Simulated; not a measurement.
# Hg2Ce2Cs2Se6, PBE: a self-consistent calculation at fixed positions

Program: an electronic-structure code (development build), plane waves with its own PAW datasets. The cell is strained, with displaced atoms. It was generated, and needn't be a real material.

## Input

Lengths are in Å, energies in eV and positions fractional. Keys for the starting density, mixing and convergence are left out.

```yaml
crystal:
  lattice:
    - [4.267015, -0.015642, -0.008424]
    - [2.161711, -7.647862, -0.056757]
    - [0.021807, -0.075433, -10.945846]
  atoms:
    - { symbol: Hg, position: [0.413643, 0.087755, 0.755205] }
    - { symbol: Hg, position: [0.520969, 0.933936, 0.236954] }
    - { symbol: Ce, position: [0.056483, 0.996419, 0.001594] }
    - { symbol: Ce, position: [0.009002, 0.023938, 0.471199] }
    - { symbol: Cs, position: [0.702909, 0.488411, 0.761535] }
    - { symbol: Cs, position: [0.248297, 0.481359, 0.266613] }
    - { symbol: Se, position: [0.413793, 0.251328, 0.961903] }
    - { symbol: Se, position: [0.591215, 0.777965, 0.45758] }
    - { symbol: Se, position: [0.643419, 0.748836, 0.054594] }
    - { symbol: Se, position: [0.320224, 0.267308, 0.545948] }
    - { symbol: Se, position: [0.054876, 0.862073, 0.760639] }
    - { symbol: Se, position: [0.925035, 0.127646, 0.260254] }
kpoints:
  mp_grid: { grid: [5, 3, 2], shift: [0.5, 0.0, 0.0] }
magnetization:
  spin_polarized: false
scf:
  occupations: { method: fermi_dirac }
  lower_state_search: "off"
hamiltonian:
  pseudopotentials: { kind: paw }
  xc: pbe
basis:
  ecutwfc: 420
```

## Result

- Free energy: -84946.4380 eV per cell, -7078.8698 eV per atom (its zero depends on the PAW datasets)
- Energy extrapolated to zero smearing: -84946.1646 eV per cell
- Valence electrons: 178
- k-points at the start of the run: 16
- Spin: not polarised

Electrons near each atom are the smooth valence density's integral over a sphere (radii in Å: Hg 1.40, Ce 1.40, Cs 1.40, Se 1.40). The spheres may overlap, only waves up to 11 Å⁻¹ are summed, and the values aren't ionic charges.

| Atom | Electrons |
|---|---|
| Hg 1 | 18.65 |
| Hg 2 | 18.82 |
| Ce 3 | 9.38 |
| Ce 4 | 9.55 |
| Cs 5 | 6.71 |
| Cs 6 | 6.71 |
| Se 7 | 15.09 |
| Se 8 | 15.10 |
| Se 9 | 15.15 |
| Se 10 | 15.08 |
| Se 11 | 15.04 |
| Se 12 | 15.37 |

Long-wave Fourier components of the smooth valence density, as its integral over the cell times exp(-iG·r), in electrons:

| h k l | d, Å | Re | Im |
|---|---|---|---|
| 0 0 1 | 10.945 | 1.97 | -3.18 |
| 0 1 0 | 7.639 | 58.8 | -4.37 |
| 0 1 1 | 6.305 | 11.7 | -1.76 |
| 0 1 -1 | 6.224 | -9.50 | 7.59 |
| 0 0 2 | 5.473 | -9.66 | 4.16 |
| 0 1 2 | 4.478 | -17.5 | 3.73 |
| 0 1 -2 | 4.420 | -23.0 | -3.37 |
| 1 1 0 | 4.117 | -28.6 | -5.04 |
| 1 0 0 | 4.102 | -28.0 | -8.70 |
| 1 1 1 | 3.863 | -14.3 | 4.84 |
| 1 1 -1 | 3.844 | 17.2 | 4.13 |
| 1 0 1 | 3.841 | 16.1 | 6.76 |
| 1 0 -1 | 3.841 | -24.9 | 4.12 |
| 0 2 0 | 3.820 | -13.6 | 4.62 |

This state isn't known to be the ground state.
